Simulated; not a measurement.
# Gd2, PBE: a self-consistent calculation at fixed positions

Program: an electronic-structure code (development build), plane waves with its own PAW datasets. The cell matches entry 9010991 of the Crystallography Open Database, at 0.992 times its volume per atom.

## Input

Lengths are in Å, energies in eV and positions fractional. Keys for the starting density, mixing and convergence are left out.

```yaml
crystal:
  lattice:
    - [3.6264642, 0.0, 0.0]
    - [-1.8132321, 3.14061175, 0.0]
    - [0.0, 0.0, 5.76743451]
  atoms:
    - { symbol: Gd, position: [0.33333, 0.66667, 0.25], spin: 7.0 }
    - { symbol: Gd, position: [0.66666, 0.33333, 0.75], spin: -7.0 }
kpoints:
  mp_grid: { grid: [6, 6, 3], shift: [0.0, 0.0, 0.0] }
magnetization:
  spin_polarized: true
scf:
  occupations: { method: fermi_dirac }
hamiltonian:
  pseudopotentials: { kind: paw }
  xc: pbe
basis:
  ecutwfc: 420
```

## Result

- Free energy: -18664.5282 eV per cell, -9332.2641 eV per atom (its zero depends on the PAW datasets)
- Energy extrapolated to zero smearing: -18664.4678 eV per cell
- Valence electrons: 36
- k-points at the start of the run: 14
- Spin: collinear
- Total spin moment of the cell: about 0.0 μB

Electrons near each atom are the smooth valence density's integral over a sphere (radii in Å: Gd 1.40). The spheres may overlap, only waves up to 11 Å⁻¹ are summed, and the values aren't ionic charges. The spin moments are the program's own, from other spheres that don't overlap.

| Atom | Electrons | Spin moment, μB |
|---|---|---|
| Gd 1 | 15.74 | 7.23 |
| Gd 2 | 15.74 | -7.23 |

Long-wave Fourier components of the smooth valence density, as its integral over the cell times exp(-iG·r), in electrons:

| h k l | d, Å | Re | Im |
|---|---|---|---|
| 1 0 0 | 3.141 | -10.8 | 0.00 |
| 0 1 0 | 3.141 | -10.8 | 0.00 |
| 1 -1 0 | 3.141 | -10.8 | 0.00 |
| 0 0 2 | 2.884 | -20.0 | 0.00 |
| 1 0 1 | 2.758 | -16.6 | 0.00 |
| 1 0 -1 | 2.758 | 16.6 | 0.00 |
| 1 -1 1 | 2.758 | 16.6 | 0.00 |
| 1 -1 -1 | 2.758 | -16.6 | 0.00 |
| 0 1 1 | 2.758 | 16.6 | 0.00 |
| 0 1 -1 | 2.758 | -16.6 | 0.00 |
| 1 0 2 | 2.124 | 7.22 | 0.00 |
| 1 0 -2 | 2.124 | 7.22 | 0.00 |
| 0 1 2 | 2.124 | 7.22 | 0.00 |
| 0 1 -2 | 2.124 | 7.22 | 0.00 |

This state isn't known to be the ground state.
